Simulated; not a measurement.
# In2Ca4Al2, a composed functional: a self-consistent calculation at fixed positions

Program: an electronic-structure code (development build), plane waves with its own PAW datasets. The cell is a known structure type with other elements put in, at an estimated volume, with no exact symmetry. It was generated, and needn't be a real material.

## Input

Lengths are in Å, energies in eV and positions fractional. Keys for the starting density, mixing and convergence are left out.

```yaml
crystal:
  lattice:
    - [3.61517293, 0.02104873, 0.06758383]
    - [1.74738277, -10.14079143, 0.18085923]
    - [-0.09507987, 0.07234014, -4.98521077]
  atoms:
    - { symbol: In, position: [0.021117, 0.92185, 0.744502] }
    - { symbol: In, position: [0.97425, 0.087632, 0.243192] }
    - { symbol: Ca, position: [0.219017, 0.561766, 0.739923] }
    - { symbol: Ca, position: [0.761145, 0.434612, 0.244487] }
    - { symbol: Al, position: [0.812711, 0.395422, 0.761624] }
    - { symbol: Al, position: [0.200822, 0.598709, 0.250964] }
    - { symbol: Ca, position: [0.386008, 0.239393, 0.750497] }
    - { symbol: Ca, position: [0.627177, 0.758231, 0.249197] }
kpoints:
  mp_grid: { grid: [5, 2, 4], shift: [0.5, 0.5, 0.5] }
magnetization:
  spin_polarized: false
scf:
  occupations: { method: fermi_dirac }
  lower_state_search: "off"
hamiltonian:
  pseudopotentials: { kind: paw }
  xc: { exchange: { rpbe: 0.48, slater: 0.52 }, correlation: lyp }
basis:
  ecutwfc: 420
```

## Result

- Free energy: -19167.6365 eV per cell, -2395.9546 eV per atom (its zero depends on the PAW datasets)
- Energy extrapolated to zero smearing: -19167.5181 eV per cell
- Valence electrons: 72
- k-points at the start of the run: 20
- Spin: not polarised

Electrons near each atom are the smooth valence density's integral over a sphere (radii in Å: In 1.40, Ca 1.40, Al 1.40). The spheres may overlap, only waves up to 11 Å⁻¹ are summed, and the values aren't ionic charges.

| Atom | Electrons |
|---|---|
| In 1 | 11.42 |
| In 2 | 11.43 |
| Ca 3 | 9.04 |
| Ca 4 | 9.06 |
| Al 5 | 2.66 |
| Al 6 | 2.65 |
| Ca 7 | 8.79 |
| Ca 8 | 8.76 |

Long-wave Fourier components of the smooth valence density, as its integral over the cell times exp(-iG·r), in electrons:

| h k l | d, Å | Re | Im |
|---|---|---|---|
| 0 1 0 | 10.148 | 0.84 | -0.91 |
| 0 2 0 | 5.074 | 7.16 | -0.57 |
| 0 0 1 | 4.981 | 0.05 | -0.01 |
| 0 1 -1 | 4.524 | -0.80 | -1.15 |
| 0 1 1 | 4.420 | 1.08 | -0.34 |
| 0 2 -1 | 3.608 | 6.09 | -1.08 |
| 1 0 0 | 3.565 | 10.3 | 0.70 |
| 1 1 0 | 3.549 | 10.8 | 0.30 |
| 0 2 1 | 3.503 | -6.19 | 0.98 |
| 0 3 0 | 3.382 | -6.03 | -0.17 |
| 1 -1 0 | 3.204 | 12.9 | -0.02 |
| 1 2 0 | 3.170 | 9.02 | -1.23 |
| 1 1 -1 | 2.950 | 22.8 | -0.32 |
| 1 0 -1 | 2.944 | -19.9 | 0.23 |

This state isn't known to be the ground state.
